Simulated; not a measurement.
# B4F8, PBE: a self-consistent calculation at fixed positions

Program: an electronic-structure code (development build), plane waves with its own PAW datasets. The cell is disordered. It was generated, and needn't be a real material.

## Input

Lengths are in Å, energies in eV and positions fractional. Keys for the starting density, mixing and convergence are left out.

```yaml
crystal:
  lattice:
    - [5.236724, 0.2262, -0.169157]
    - [-0.578364, 4.836057, 0.326559]
    - [0.154381, -0.902013, 4.926159]
  atoms:
    - { symbol: B, position: [0.174256, 0.549118, 0.24407] }
    - { symbol: B, position: [0.866381, 0.901987, 0.399608] }
    - { symbol: B, position: [0.407481, 0.010642, 0.376741] }
    - { symbol: B, position: [0.118618, 0.307646, 0.659198] }
    - { symbol: F, position: [0.385721, 0.222032, 0.997838] }
    - { symbol: F, position: [0.593557, 0.600429, 0.124543] }
    - { symbol: F, position: [0.100679, 0.918281, 0.021149] }
    - { symbol: F, position: [0.787352, 0.342962, 0.334894] }
    - { symbol: F, position: [0.757741, 0.093767, 0.975607] }
    - { symbol: F, position: [0.486007, 0.703022, 0.672035] }
    - { symbol: F, position: [0.615031, 0.319082, 0.694752] }
    - { symbol: F, position: [0.863534, 0.661949, 0.762295] }
kpoints:
  mp_grid: { grid: [4, 4, 4], shift: [0.0, 0.0, 0.0] }
magnetization:
  spin_polarized: false
scf:
  occupations: { method: fermi_dirac }
  lower_state_search: "off"
hamiltonian:
  pseudopotentials: { kind: paw }
  xc: pbe
basis:
  ecutwfc: 420
```

## Result

- Free energy: -7055.7990 eV per cell, -587.9833 eV per atom (its zero depends on the PAW datasets)
- Energy extrapolated to zero smearing: -7055.6149 eV per cell
- Valence electrons: 68
- k-points at the start of the run: 36
- Spin: not polarised

Electrons near each atom are the smooth valence density's integral over a sphere (radii in Å: B 1.15, F 0.96). The spheres may overlap, only waves up to 11 Å⁻¹ are summed, and the values aren't ionic charges.

| Atom | Electrons |
|---|---|
| B 1 | 1.82 |
| B 2 | 1.79 |
| B 3 | 1.80 |
| B 4 | 1.78 |
| F 5 | 6.49 |
| F 6 | 6.49 |
| F 7 | 6.49 |
| F 8 | 6.50 |
| F 9 | 6.46 |
| F 10 | 6.48 |
| F 11 | 6.46 |
| F 12 | 6.47 |

Long-wave Fourier components of the smooth valence density, as its integral over the cell times exp(-iG·r), in electrons:

| h k l | d, Å | Re | Im |
|---|---|---|---|
| 1 0 0 | 5.228 | -8.18 | 14.0 |
| 0 0 1 | 4.976 | 11.6 | 5.39 |
| 0 1 0 | 4.833 | -3.54 | -2.56 |
| 1 -1 0 | 3.698 | 3.88 | -10.7 |
| 0 1 -1 | 3.690 | 12.7 | -0.10 |
| 1 0 -1 | 3.637 | 2.47 | 0.90 |
| 1 0 1 | 3.572 | -1.65 | -5.85 |
| 1 1 0 | 3.416 | 9.97 | -2.96 |
| 0 1 1 | 3.280 | 4.83 | -2.57 |
| 1 -1 1 | 3.084 | 10.6 | -3.16 |
| 1 1 -1 | 2.950 | 6.27 | 10.5 |
| 1 -1 -1 | 2.864 | 5.89 | -6.91 |
| 1 1 1 | 2.700 | -3.08 | 2.96 |
| 2 0 0 | 2.614 | -0.64 | -0.75 |

This state isn't known to be the ground state.
